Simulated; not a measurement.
# N4P2Li2, PBE: a self-consistent calculation at fixed positions

Program: an electronic-structure code (development build), plane waves with its own PAW datasets. The cell matches entry 1540914 of the Crystallography Open Database, at 0.984 times its volume per atom.

## Input

Lengths are in Å, energies in eV and positions fractional. Keys for the starting density, mixing and convergence are left out.

```yaml
crystal:
  lattice:
    - [0.0, 4.550418, 0.0]
    - [4.550418, 0.0, 0.0]
    - [2.275209, 2.275209, -3.539877]
  atoms:
    - { symbol: "N", position: [0.375, 0.2949, 0.75] }
    - { symbol: "N", position: [0.7051, 0.125, 0.25] }
    - { symbol: "N", position: [0.875, 0.9551, 0.75] }
    - { symbol: "N", position: [0.0449, 0.625, 0.25] }
    - { symbol: P, position: [0.0, 0.0, 0.0] }
    - { symbol: P, position: [0.75, 0.25, 0.5] }
    - { symbol: Li, position: [0.5, 0.5, 0.0] }
    - { symbol: Li, position: [0.25, 0.75, 0.5] }
kpoints:
  mp_grid: { grid: [5, 5, 5], shift: [0.0, 0.0, 0.0] }
magnetization:
  spin_polarized: false
scf:
  occupations: { method: fermi_dirac }
  lower_state_search: "off"
hamiltonian:
  pseudopotentials: { kind: paw }
  xc: pbe
basis:
  ecutwfc: 420
```

## Result

- Free energy: -3463.0192 eV per cell, -432.8774 eV per atom (its zero depends on the PAW datasets)
- Energy extrapolated to zero smearing: -3463.0192 eV per cell
- Valence electrons: 36
- k-points at the start of the run: 18
- Spin: not polarised

Electrons near each atom are the smooth valence density's integral over a sphere (radii in Å: N 1.02, P 1.39, Li 1.40). The spheres may overlap, only waves up to 11 Å⁻¹ are summed, and the values aren't ionic charges.

| Atom | Electrons |
|---|---|
| N 1 | 5.38 |
| N 2 | 5.38 |
| N 3 | 5.38 |
| N 4 | 5.38 |
| P 5 | 7.79 |
| P 6 | 7.79 |
| Li 7 | 3.34 |
| Li 8 | 3.34 |

Long-wave Fourier components of the smooth valence density, as its integral over the cell times exp(-iG·r), in electrons:

| h k l | d, Å | Re | Im |
|---|---|---|---|
| 0 1 0 | 3.828 | 3.01 | -3.01 |
| 0 1 1 | 3.828 | 3.01 | 3.01 |
| 1 0 0 | 3.828 | 3.01 | 3.01 |
| 1 0 1 | 3.828 | 3.01 | -3.01 |
| 1 1 0 | 2.381 | 4.95 | 9.91 |
| 1 1 2 | 2.381 | 4.95 | -9.91 |
| 1 -1 1 | 2.381 | 4.95 | 9.91 |
| 1 -1 -1 | 2.381 | 4.95 | -9.91 |
| 0 2 1 | 2.275 | -3.47 | 0.00 |
| 2 0 1 | 2.275 | -3.47 | 0.00 |
| 0 1 2 | 2.095 | -2.73 | 2.73 |
| 0 1 -1 | 2.095 | -2.73 | -2.73 |
| 1 0 2 | 2.095 | -2.73 | -2.73 |
| 1 0 -1 | 2.095 | -2.73 | 2.73 |

This state isn't known to be the ground state.
